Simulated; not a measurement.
# Ru3LuS, a composed functional: a self-consistent calculation at fixed positions

Program: an electronic-structure code (development build), plane waves with its own PAW datasets. The cell is a known structure type with other elements put in, at an estimated volume. It was generated, and needn't be a real material.

## Input

Lengths are in Å, energies in eV and positions fractional. Keys for the starting density, mixing and convergence are left out.

```yaml
crystal:
  lattice:
    - [4.351564, 0.0, 0.0]
    - [0.0, 4.351564, 0.0]
    - [0.0, 0.0, 4.351564]
  atoms:
    - { symbol: Ru, position: [0.0, 0.5, 0.5] }
    - { symbol: Ru, position: [0.5, 0.0, 0.5] }
    - { symbol: Ru, position: [0.5, 0.5, 0.0] }
    - { symbol: Lu, position: [0.0, 0.0, 0.0] }
    - { symbol: S, position: [0.5, 0.5, 0.5] }
kpoints:
  mp_grid: { grid: [4, 4, 4], shift: [0.5, 0.5, 0.5] }
magnetization:
  spin_polarized: false
scf:
  occupations: { method: gaussian, width: 0.2206 }
  lower_state_search: "off"
hamiltonian:
  pseudopotentials: { kind: paw }
  xc: { exchange: r2scan, correlation: pbe }
basis:
  ecutwfc: 500
```

## Result

- Free energy: -33318.7164 eV per cell, -6663.7433 eV per atom (its zero depends on the PAW datasets)
- Energy extrapolated to zero smearing: -33318.6815 eV per cell
- Valence electrons: 79
- k-points at the start of the run: 4
- Spin: not polarised

Electrons near each atom are the smooth valence density's integral over a sphere (radii in Å: Ru 1.40, Lu 1.40, S 1.32). The spheres may overlap, only waves up to 11 Å⁻¹ are summed, and the values aren't ionic charges.

| Atom | Electrons |
|---|---|
| Ru 1 | 15.47 |
| Ru 2 | 15.47 |
| Ru 3 | 15.47 |
| Lu 4 | 22.82 |
| S 5 | 6.82 |

Long-wave Fourier components of the smooth valence density, as its integral over the cell times exp(-iG·r), in electrons:

| h k l | d, Å | Re | Im |
|---|---|---|---|
| 0 0 1 | 4.352 | 4.01 | 0.00 |
| 0 1 0 | 4.352 | 4.01 | 0.00 |
| 1 0 0 | 4.352 | 4.01 | 0.00 |
| 0 1 1 | 3.077 | 10.1 | 0.00 |
| 0 1 -1 | 3.077 | 10.1 | 0.00 |
| 1 0 1 | 3.077 | 10.1 | 0.00 |
| 1 0 -1 | 3.077 | 10.1 | 0.00 |
| 1 1 0 | 3.077 | 10.1 | 0.00 |
| 1 -1 0 | 3.077 | 10.1 | 0.00 |
| 1 1 1 | 2.512 | 37.5 | 0.00 |
| 1 1 -1 | 2.512 | 37.5 | 0.00 |
| 1 -1 1 | 2.512 | 37.5 | 0.00 |
| 1 -1 -1 | 2.512 | 37.5 | 0.00 |
| 0 0 2 | 2.176 | 34.7 | 0.00 |

This state isn't known to be the ground state.
